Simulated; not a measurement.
# Mo2N2, PBE +U: a self-consistent calculation at fixed positions

Program: an electronic-structure code (development build), plane waves with its own PAW datasets. The cell is a known structure type with other elements put in, at an estimated volume. It was generated, and needn't be a real material.

## Input

Lengths are in Å, energies in eV and positions fractional. Keys for the starting density, mixing and convergence are left out.

```yaml
crystal:
  lattice:
    - [4.39588248, 2.19794124, 2.19794124]
    - [2.19794124, 4.39588248, 2.19794124]
    - [2.19794124, 2.19794124, 4.39588248]
  atoms:
    - { symbol: Mo, position: [0.0, 0.0, 0.0], spin: 3.0 }
    - { symbol: Mo, position: [0.5, 0.5, 0.5], spin: 3.0 }
    - { symbol: "N", position: [0.25, 0.25, 0.25] }
    - { symbol: "N", position: [0.75, 0.75, 0.75] }
kpoints:
  mp_grid: { grid: [7, 7, 7], shift: [0.0, 0.0, 0.0] }
magnetization:
  spin_polarized: true
scf:
  occupations: { method: fermi_dirac, width: 0.0178 }
hamiltonian:
  pseudopotentials: { kind: paw }
  xc: pbe
  hubbard:
    projectors: all-electron-ortho-atomic
    sites: [{ species: Mo, l: d, u_eff: 3.37 }]
basis:
  ecutwfc: 420
```

## Result

- Free energy: -10673.2749 eV per cell, -2668.3187 eV per atom (its zero depends on the PAW datasets)
- Energy extrapolated to zero smearing: -10673.2749 eV per cell
- Valence electrons: 38
- k-points at the start of the run: 172 (the crystal's symmetry wasn't imposed)
- Spin: collinear
- Total spin moment of the cell: about 0.0 μB

Electrons near each atom are the smooth valence density's integral over a sphere (radii in Å: Mo 1.40, N 1.02). The spheres may overlap, only waves up to 11 Å⁻¹ are summed, and the values aren't ionic charges. The spin moments are the program's own, from other spheres that don't overlap.

| Atom | Electrons | Spin moment, μB |
|---|---|---|
| Mo 1 | 12.88 | 1.66 |
| Mo 2 | 12.88 | -1.66 |
| N 3 | 5.07 | 0.00 |
| N 4 | 5.07 | 0.00 |

Long-wave Fourier components of the smooth valence density, as the integral over the cell of the density times exp(-iG·r), in electrons:

| h k l | d, Å | Re | Im |
|---|---|---|---|
| 0 1 1 | 2.538 | 6.83 | 0.00 |
| 2 2 2 | 2.538 | 6.94 | 0.00 |
| 1 0 1 | 2.538 | 6.83 | 0.00 |
| 1 1 0 | 2.538 | 6.83 | 0.00 |
| 1 1 2 | 2.198 | 15.2 | 0.00 |
| 2 1 1 | 2.198 | 15.2 | 0.00 |
| 1 2 1 | 2.198 | 15.2 | 0.00 |
| 1 0 -1 | 1.554 | 7.25 | 0.00 |
| 3 2 3 | 1.554 | 7.33 | 0.00 |
| 0 1 -1 | 1.554 | 7.25 | 0.00 |
| 1 -1 0 | 1.554 | 7.25 | 0.00 |
| 2 3 3 | 1.554 | 7.33 | 0.00 |
| 3 3 2 | 1.554 | 7.33 | 0.00 |
| 3 1 2 | 1.325 | 1.46 | 0.00 |

This state isn't known to be the ground state.
